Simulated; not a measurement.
# La4CuLiO8, PBE: a self-consistent calculation at fixed positions

Program: an electronic-structure code (development build), plane waves with its own PAW datasets. The cell is a slab in vacuum. It was generated, and needn't be a real material.

## Input

Lengths are in Å, energies in eV and positions fractional. Keys for the starting density, mixing and convergence are left out.

```yaml
crystal:
  lattice:
    - [7.019552, 0.0, 0.0]
    - [-0.10672, -5.575345, 0.0]
    - [0.0, 0.0, 16.210802]
  atoms:
    - { symbol: La, position: [0.492008, 0.988325, 0.222895] }
    - { symbol: La, position: [0.248755, 0.994774, 0.021523] }
    - { symbol: La, position: [0.637123, 0.509511, 0.085454] }
    - { symbol: La, position: [0.103801, 0.484717, 0.158179] }
    - { symbol: Cu, position: [0.863614, 0.982767, 0.122544] }
    - { symbol: Li, position: [0.723879, 0.483707, 0.26485] }
    - { symbol: O, position: [0.815203, 0.744125, 0.184898] }
    - { symbol: O, position: [0.940552, 0.239049, 0.050483] }
    - { symbol: O, position: [0.946914, 0.7464, 0.054192] }
    - { symbol: O, position: [0.800011, 0.232586, 0.184243] }
    - { symbol: O, position: [0.174699, 0.983135, 0.169752] }
    - { symbol: O, position: [0.574122, 0.990464, 0.063865] }
    - { symbol: O, position: [0.347846, 0.485745, 0.027776] }
    - { symbol: O, position: [0.433645, 0.477004, 0.208342] }
kpoints:
  mp_grid: { grid: [3, 3, 1], shift: [0.0, 0.5, 0.0] }
magnetization:
  spin_polarized: true
scf:
  occupations: { method: cold, width: 0.0193 }
hamiltonian:
  pseudopotentials: { kind: paw }
  xc: pbe
basis:
  ecutwfc: 420
```

## Result

- Free energy: -36381.1758 eV per cell, -2598.6554 eV per atom (its zero depends on the PAW datasets)
- Energy extrapolated to zero smearing: -36381.1758 eV per cell
- Valence electrons: 114
- k-points at the start of the run: 5
- Spin: collinear, with every site's spin moment under 0.01 μB

Electrons near each atom are the smooth valence density's integral over a sphere (radii in Å: La 1.40, Cu 1.40, Li 1.40, O 0.95). The spheres may overlap, only waves up to 11 Å⁻¹ are summed, and the values aren't ionic charges.

| Atom | Electrons |
|---|---|
| La 1 | 8.17 |
| La 2 | 8.16 |
| La 3 | 8.33 |
| La 4 | 8.20 |
| Cu 5 | 20.39 |
| Li 6 | 2.99 |
| O 7 | 5.76 |
| O 8 | 5.58 |
| O 9 | 5.63 |
| O 10 | 5.70 |
| O 11 | 5.59 |
| O 12 | 5.56 |
| O 13 | 5.57 |
| O 14 | 5.58 |

Long-wave Fourier components of the smooth valence density, as the integral over the cell of the density times exp(-iG·r), in electrons:

| h k l | d, Å | Re | Im |
|---|---|---|---|
| 0 0 1 | 16.211 | 72.4 | -71.2 |
| 0 0 2 | 8.105 | 1.58 | -70.2 |
| 1 0 0 | 7.018 | 7.72 | 13.4 |
| 1 0 1 | 6.441 | 23.3 | 2.47 |
| 1 0 -1 | 6.441 | -4.10 | 10.5 |
| 0 1 0 | 5.575 | 15.2 | 1.76 |
| 0 0 3 | 5.404 | -22.7 | -24.9 |
| 1 0 2 | 5.306 | 21.3 | -20.2 |
| 1 0 -2 | 5.306 | -10.8 | 7.74 |
| 0 1 1 | 5.272 | 12.9 | -7.48 |
| 0 1 -1 | 5.272 | 10.5 | 10.5 |
| 0 1 2 | 4.594 | 4.86 | -12.8 |
| 0 1 -2 | 4.594 | 0.48 | 13.7 |
| 1 -1 0 | 4.407 | 11.4 | 5.76 |

This state isn't known to be the ground state.
